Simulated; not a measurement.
# SP, a composed functional: a self-consistent calculation at fixed positions

Program: an electronic-structure code (development build), plane waves with its own PAW datasets. The cell is a crystal's, with a point defect. It was generated, and needn't be a real material.

## Input

Lengths are in Å, energies in eV and positions fractional. Keys for the starting density, mixing and convergence are left out.

```yaml
crystal:
  lattice:
    - [-0.042423, 2.671499, 2.688646]
    - [2.639055, -0.06446, 2.710683]
    - [2.636514, 2.690995, -0.061919]
  atoms:
    - { symbol: S, position: [0.579264, 0.424338, 0.474413] }
    - { symbol: P, position: [0.943169, 0.051926, 0.045294] }
kpoints:
  mp_grid: { grid: [6, 6, 6], shift: [0.5, 0.5, 0.5] }
magnetization:
  spin_polarized: false
scf:
  occupations: { method: fermi_dirac }
  lower_state_search: "off"
hamiltonian:
  pseudopotentials: { kind: paw }
  xc: { exchange: r2scan, correlation: pbe }
basis:
  ecutwfc: 500
```

## Result

- Free energy: -1663.7708 eV per cell, -831.8854 eV per atom (its zero depends on the PAW datasets)
- Energy extrapolated to zero smearing: -1663.7489 eV per cell
- Valence electrons: 11
- k-points at the start of the run: 108
- Spin: not polarised

Electrons near each atom are the smooth valence density's integral over a sphere (radii in Å: S 1.32, P 1.39). The spheres may overlap, only waves up to 11 Å⁻¹ are summed, and the values aren't ionic charges.

| Atom | Electrons |
|---|---|
| S 1 | 5.28 |
| P 2 | 4.29 |

Long-wave Fourier components of the smooth valence density, as its integral over the cell times exp(-iG·r), in electrons:

| h k l | d, Å | Re | Im |
|---|---|---|---|
| 0 1 0 | 3.151 | -0.69 | -1.84 |
| 0 0 1 | 3.147 | -0.93 | -0.98 |
| 1 0 0 | 3.119 | -0.69 | 1.91 |
| 1 1 1 | 3.054 | -0.90 | -0.81 |
| 1 1 0 | 2.729 | 3.38 | -0.01 |
| 1 0 1 | 2.712 | 3.27 | -0.62 |
| 0 1 1 | 2.659 | 2.68 | 0.56 |
| 0 1 -1 | 1.954 | 0.90 | 0.21 |
| 1 0 -1 | 1.919 | 0.64 | -0.29 |
| 1 -1 0 | 1.915 | 0.45 | -0.40 |
| 2 1 1 | 1.895 | 0.68 | -0.19 |
| 1 2 1 | 1.890 | 0.60 | 0.26 |
| 1 1 2 | 1.883 | 0.74 | 0.09 |
| 1 1 -1 | 1.659 | -0.24 | 0.04 |

This state isn't known to be the ground state.
